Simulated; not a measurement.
# NBrH4, r2SCAN0: a self-consistent calculation at fixed positions

Program: an electronic-structure code (development build), plane waves with its own PAW datasets. The cell is strained, with displaced atoms. It was generated, and needn't be a real material.

## Input

Lengths are in Å, energies in eV and positions fractional. Keys for the starting density, mixing and convergence are left out.

```yaml
crystal:
  lattice:
    - [4.25055, 0.057537, -0.037249]
    - [0.057537, 4.108124, -0.031099]
    - [-0.037249, -0.031099, 4.038935]
  atoms:
    - { symbol: "N", position: [0.00096, 0.994617, 0.983856] }
    - { symbol: Br, position: [0.50463, 0.505235, 0.495344] }
    - { symbol: H, position: [0.13873, 0.164415, 0.144423] }
    - { symbol: H, position: [0.143965, 0.848873, 0.85318] }
    - { symbol: H, position: [0.85371, 0.853917, 0.154223] }
    - { symbol: H, position: [0.858188, 0.140261, 0.854494] }
kpoints:
  mp_grid: { grid: [3, 3, 3], shift: [0, 0, 0] }
magnetization:
  spin_polarized: false
scf:
  occupations: { method: fermi_dirac }
hamiltonian:
  pseudopotentials: { kind: paw }
  xc: r2scan0
basis:
  ecutwfc: 500
```

## Result

The hybrid ran on the mesh above. Its free energy and density were then corrected to a 4×5×5 mesh, by adding the change that an r2SCAN run showed between the two meshes.

- Free energy: -3243.7894 eV per cell, -540.6316 eV per atom (its zero depends on the PAW datasets)
- Valence electrons: 16
- k-points at the start of the run: 14
- Spin: not polarised

Electrons near each atom are the smooth valence density's integral over a sphere (radii in Å: N 1.02, Br 1.40, H 0.66). The spheres may overlap, only waves up to 11 Å⁻¹ are summed, and the values aren't ionic charges.

| Atom | Electrons |
|---|---|
| N 1 | 5.58 |
| Br 2 | 6.11 |
| H 3 | 0.77 |
| H 4 | 0.98 |
| H 5 | 0.77 |
| H 6 | 1.00 |

Long-wave Fourier components of the smooth valence density, as its integral over the cell times exp(-iG·r), in electrons:

| h k l | d, Å | Re | Im |
|---|---|---|---|
| 1 0 0 | 4.249 | 1.16 | 0.12 |
| 0 1 0 | 4.107 | 1.14 | 0.27 |
| 0 0 1 | 4.038 | 1.18 | 0.28 |
| 1 1 0 | 2.994 | 7.10 | -0.05 |
| 1 0 -1 | 2.953 | 6.97 | -0.54 |
| 1 -1 0 | 2.913 | 6.89 | -0.03 |
| 1 0 1 | 2.901 | 6.86 | 0.32 |
| 0 1 -1 | 2.901 | 6.82 | -0.47 |
| 0 1 1 | 2.858 | 6.62 | 0.45 |
| 1 1 -1 | 2.432 | 1.58 | -0.90 |
| 1 1 1 | 2.379 | 1.59 | 1.23 |
| 1 -1 -1 | 2.364 | 1.58 | 0.48 |
| 1 -1 1 | 2.361 | 1.68 | -0.60 |
| 2 0 0 | 2.124 | 3.14 | -0.08 |

This state isn't known to be the ground state.
